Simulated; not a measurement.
# Pb6Sc2, RPBE: a self-consistent calculation at fixed positions

Program: an electronic-structure code (development build), plane waves with its own PAW datasets. The cell is a known structure type with other elements put in, at an estimated volume. It was generated, and needn't be a real material.

## Input

Lengths are in Å, energies in eV and positions fractional. Keys for the starting density, mixing and convergence are left out.

```yaml
crystal:
  lattice:
    - [6.66642, 0.0, 0.0]
    - [-3.33321, 5.773293, 0.0]
    - [0.0, 0.0, 4.984376]
  atoms:
    - { symbol: Pb, position: [0.833, 0.666, 0.25] }
    - { symbol: Pb, position: [0.167, 0.833, 0.75] }
    - { symbol: Pb, position: [0.334, 0.167, 0.25] }
    - { symbol: Pb, position: [0.167, 0.334, 0.75] }
    - { symbol: Pb, position: [0.833, 0.167, 0.25] }
    - { symbol: Pb, position: [0.666, 0.833, 0.75] }
    - { symbol: Sc, position: [0.3333, 0.6667, 0.25] }
    - { symbol: Sc, position: [0.6666, 0.3333, 0.75] }
kpoints:
  mp_grid: { grid: [3, 3, 4], shift: [0.0, 0.0, 0.0] }
magnetization:
  spin_polarized: false
scf:
  occupations: { method: fermi_dirac, width: 0.1289 }
  lower_state_search: "off"
hamiltonian:
  pseudopotentials: { kind: paw }
  xc: rpbe
basis:
  ecutwfc: 420
```

## Result

- Free energy: -75808.9288 eV per cell, -9476.1161 eV per atom (its zero depends on the PAW datasets)
- Energy extrapolated to zero smearing: -75808.8061 eV per cell
- Valence electrons: 106
- k-points at the start of the run: 12
- Spin: not polarised

Electrons near each atom are the smooth valence density's integral over a sphere (radii in Å: Pb 1.40, Sc 1.40). The spheres may overlap, only waves up to 11 Å⁻¹ are summed, and the values aren't ionic charges.

| Atom | Electrons |
|---|---|
| Pb 1 | 12.16 |
| Pb 2 | 12.16 |
| Pb 3 | 12.16 |
| Pb 4 | 12.16 |
| Pb 5 | 12.16 |
| Pb 6 | 12.16 |
| Sc 7 | 9.49 |
| Sc 8 | 9.49 |

Long-wave Fourier components of the smooth valence density, as its integral over the cell times exp(-iG·r), in electrons:

| h k l | d, Å | Re | Im |
|---|---|---|---|
| 0 1 0 | 5.773 | 2.22 | 0.00 |
| 1 0 0 | 5.773 | 2.22 | 0.00 |
| 1 -1 0 | 5.773 | 2.22 | 0.00 |
| 0 1 1 | 3.773 | -3.12 | 0.00 |
| 0 1 -1 | 3.773 | 3.12 | 0.00 |
| 1 0 1 | 3.773 | 3.12 | 0.00 |
| 1 0 -1 | 3.773 | -3.12 | 0.00 |
| 1 -1 1 | 3.773 | -3.12 | 0.00 |
| 1 -1 -1 | 3.773 | 3.12 | 0.00 |
| 1 1 0 | 3.333 | -2.93 | 0.00 |
| 1 -2 0 | 3.333 | -2.93 | 0.00 |
| 2 -1 0 | 3.333 | -2.93 | 0.01 |
| 0 2 0 | 2.887 | -27.6 | 0.00 |
| 2 0 0 | 2.887 | -27.6 | 0.00 |

This state isn't known to be the ground state.
